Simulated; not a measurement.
# Se2, a composed functional: a self-consistent calculation at fixed positions

Program: an electronic-structure code (development build), plane waves with its own PAW datasets. The system is an isolated atom, molecule or cluster in a periodic box.

## Input

Lengths are in Å, energies in eV and positions fractional. Keys for the starting density, mixing and convergence are left out.

```yaml
crystal:
  lattice:
    - [10.741687, 0.0, 0.0]
    - [0.0, 11.562387, 0.0]
    - [0.0, 0.0, 13.191577]
  atoms:
    - { symbol: Se, position: [0.625256, 0.466051, 0.708156] }
    - { symbol: Se, position: [0.450152, 0.393942, 0.594236] }
kpoints:
  mp_grid: { grid: [1, 1, 1], shift: [0.0, 0.0, 0.0] }
magnetization:
  spin_polarized: false
scf:
  occupations: { method: fermi_dirac }
  lower_state_search: "off"
hamiltonian:
  pseudopotentials: { kind: paw }
  xc:
    exchange: { pbe: { weight: 1.0, kappa: 0.821, mu: 0.2279 } }
    correlation: pbe
basis:
  ecutwfc: 420
```

## Result

- Free energy: -10945.0820 eV per cell, -5472.5410 eV per atom (its zero depends on the PAW datasets)
- Energy extrapolated to zero smearing: -10944.9433 eV per cell
- Valence electrons: 32
- k-points at the start of the run: 1
- Spin: not polarised

Electrons near each atom are the smooth valence density's integral over a sphere (radii in Å: Se 1.40). The spheres may overlap, only waves up to 11 Å⁻¹ are summed, and the values aren't ionic charges.

| Atom | Electrons |
|---|---|
| Se 1 | 14.58 |
| Se 2 | 14.58 |

Long-wave Fourier components of the smooth valence density, as its integral over the cell times exp(-iG·r), in electrons:

| h k l | d, Å | Re | Im |
|---|---|---|---|
| 0 0 1 | 13.192 | -17.0 | 23.8 |
| 0 1 0 | 11.562 | -27.3 | -12.8 |
| 1 0 0 | 10.742 | -25.6 | 6.18 |
| 0 1 1 | 8.695 | 22.0 | -12.3 |
| 0 1 -1 | 8.695 | 5.38 | 29.4 |
| 1 0 1 | 8.329 | 6.98 | -17.3 |
| 1 0 -1 | 8.329 | 22.3 | 19.3 |
| 1 1 0 | 7.870 | 20.9 | 4.31 |
| 1 -1 0 | 7.870 | 22.0 | -17.7 |
| 1 1 1 | 6.758 | -9.16 | 8.48 |
| 1 1 -1 | 6.758 | -10.8 | -24.3 |
| 1 -1 1 | 6.758 | 1.27 | 22.7 |
| 1 -1 -1 | 6.758 | -28.0 | -7.85 |
| 0 0 2 | 6.596 | -7.10 | -20.8 |

This state isn't known to be the ground state.
